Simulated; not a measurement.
# Sr2As6, PBE: a self-consistent calculation at fixed positions

Program: an electronic-structure code (development build), plane waves with its own PAW datasets. The cell is a known structure type with other elements put in, at an estimated volume. It was generated, and needn't be a real material.

## Input

Lengths are in Å, energies in eV and positions fractional. Keys for the starting density, mixing and convergence are left out.

```yaml
crystal:
  lattice:
    - [5.947458, 0.0, 0.0]
    - [1.463497, 5.741522, 0.0]
    - [1.010133, 1.83724, 5.616639]
  atoms:
    - { symbol: Sr, position: [0.301, 0.378, 0.369] }
    - { symbol: Sr, position: [0.699, 0.622, 0.631] }
    - { symbol: As, position: [0.003, 0.2, 0.996] }
    - { symbol: As, position: [0.997, 0.8, 0.004] }
    - { symbol: As, position: [0.138, 0.814, 0.583] }
    - { symbol: As, position: [0.862, 0.186, 0.417] }
    - { symbol: As, position: [0.407, 0.206, 0.909] }
    - { symbol: As, position: [0.593, 0.794, 0.091] }
kpoints:
  mp_grid: { grid: [3, 4, 3], shift: [0.0, 0.5, 0.5] }
magnetization:
  spin_polarized: false
scf:
  occupations: { method: gaussian, width: 0.2796 }
  lower_state_search: "off"
hamiltonian:
  pseudopotentials: { kind: paw }
  xc: pbe
basis:
  ecutwfc: 420
```

## Result

- Free energy: -36229.4723 eV per cell, -4528.6840 eV per atom (its zero depends on the PAW datasets)
- Energy extrapolated to zero smearing: -36229.4602 eV per cell
- Valence electrons: 110
- k-points at the start of the run: 18
- Spin: not polarised

Electrons near each atom are the smooth valence density's integral over a sphere (radii in Å: Sr 1.40, As 1.40). The spheres may overlap, only waves up to 11 Å⁻¹ are summed, and the values aren't ionic charges.

| Atom | Electrons |
|---|---|
| Sr 1 | 8.10 |
| Sr 2 | 8.10 |
| As 3 | 14.21 |
| As 4 | 14.21 |
| As 5 | 14.13 |
| As 6 | 14.13 |
| As 7 | 14.20 |
| As 8 | 14.20 |

Long-wave Fourier components of the smooth valence density, as the integral over the cell of the density times exp(-iG·r), in electrons:

| h k l | d, Å | Re | Im |
|---|---|---|---|
| 1 0 0 | 5.738 | 16.5 | 0.00 |
| 0 0 1 | 5.617 | 15.2 | 0.00 |
| 0 1 0 | 5.457 | 14.5 | 0.00 |
| 0 1 1 | 4.714 | 6.77 | 0.00 |
| 1 1 0 | 4.434 | 6.08 | 0.00 |
| 1 0 1 | 4.215 | 3.71 | 0.00 |
| 1 1 1 | 4.207 | -27.4 | 0.00 |
| 1 0 -1 | 3.839 | -11.1 | 0.00 |
| 1 -1 0 | 3.603 | 13.9 | 0.00 |
| 0 1 -1 | 3.419 | 12.9 | 0.00 |
| 1 -1 -1 | 3.258 | -8.91 | 0.00 |
| 1 1 -1 | 3.034 | -17.6 | 0.00 |
| 0 1 2 | 2.889 | 52.3 | 0.00 |
| 2 0 0 | 2.869 | 17.0 | 0.00 |

This state isn't known to be the ground state.
